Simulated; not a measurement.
# La2Se4V2O2, PBE: a self-consistent calculation at fixed positions

Program: an electronic-structure code (development build), plane waves with its own PAW datasets. The cell is a slab in vacuum. It was generated, and needn't be a real material.

## Input

Lengths are in Å, energies in eV and positions fractional. Keys for the starting density, mixing and convergence are left out.

```yaml
crystal:
  lattice:
    - [9.221934, 0.0, 0.0]
    - [2.608267, -7.799522, 0.0]
    - [0.0, 0.0, 18.92729863]
  atoms:
    - { symbol: La, position: [0.780682, 0.376672, 0.46818643] }
    - { symbol: La, position: [0.168062, 0.457973, 0.47145243] }
    - { symbol: Se, position: [0.753812, 0.761829, 0.49331534] }
    - { symbol: Se, position: [0.189777, 0.054362, 0.4490868] }
    - { symbol: Se, position: [0.50113, 0.203997, 0.4641759] }
    - { symbol: Se, position: [0.433541, 0.612961, 0.47340398] }
    - { symbol: V, position: [0.971312, 0.906403, 0.46776574] }
    - { symbol: V, position: [0.476724, 0.904879, 0.4670609] }
    - { symbol: O, position: [0.881887, 0.109591, 0.53156328] }
    - { symbol: O, position: [0.980331, 0.412469, 0.5509132] }
kpoints:
  mp_grid: { grid: [2, 3, 1], shift: [0.5, 0.5, 0.0] }
magnetization:
  spin_polarized: false
scf:
  occupations: { method: gaussian, width: 0.0455 }
  lower_state_search: "off"
hamiltonian:
  pseudopotentials: { kind: paw }
  xc: pbe
efield:
  axis: 3
  dipole_correction: true
  amplitude: 0.093
basis:
  ecutwfc: 420
```

## Result

- Free energy: -41336.7044 eV per cell, -4133.6704 eV per atom (its zero depends on the PAW datasets)
- Energy extrapolated to zero smearing: -41336.6836 eV per cell
- Valence electrons: 124
- k-points at the start of the run: 3
- Spin: not polarised

Electrons near each atom are the smooth valence density's integral over a sphere (radii in Å: La 1.40, Se 1.40, V 1.40, O 0.95). The spheres may overlap, only waves up to 11 Å⁻¹ are summed, and the values aren't ionic charges.

| Atom | Electrons |
|---|---|
| La 1 | 8.12 |
| La 2 | 8.14 |
| Se 3 | 14.95 |
| Se 4 | 14.92 |
| Se 5 | 14.94 |
| Se 6 | 14.97 |
| V 7 | 11.76 |
| V 8 | 11.82 |
| O 9 | 5.45 |
| O 10 | 5.44 |

Long-wave Fourier components of the smooth valence density, as its integral over the cell times exp(-iG·r), in electrons:

| h k l | d, Å | Re | Im |
|---|---|---|---|
| 0 0 1 | 18.927 | -119 | -17.8 |
| 0 0 2 | 9.464 | 106 | 33.0 |
| 1 0 0 | 8.746 | -6.73 | 1.12 |
| 1 0 1 | 7.939 | 1.42 | 4.06 |
| 1 0 -1 | 7.939 | 12.3 | -7.54 |
| 0 1 0 | 7.800 | 12.5 | 3.13 |
| 0 1 1 | 7.211 | -11.5 | -9.37 |
| 0 1 -1 | 7.211 | -12.1 | 1.86 |
| 1 1 0 | 7.034 | -4.41 | -7.68 |
| 1 1 1 | 6.593 | 3.02 | 5.78 |
| 1 1 -1 | 6.593 | 5.63 | 8.02 |
| 1 0 2 | 6.423 | 2.80 | -7.59 |
| 1 0 -2 | 6.423 | -17.3 | 14.5 |
| 0 0 3 | 6.309 | -87.5 | -44.0 |

This state isn't known to be the ground state.
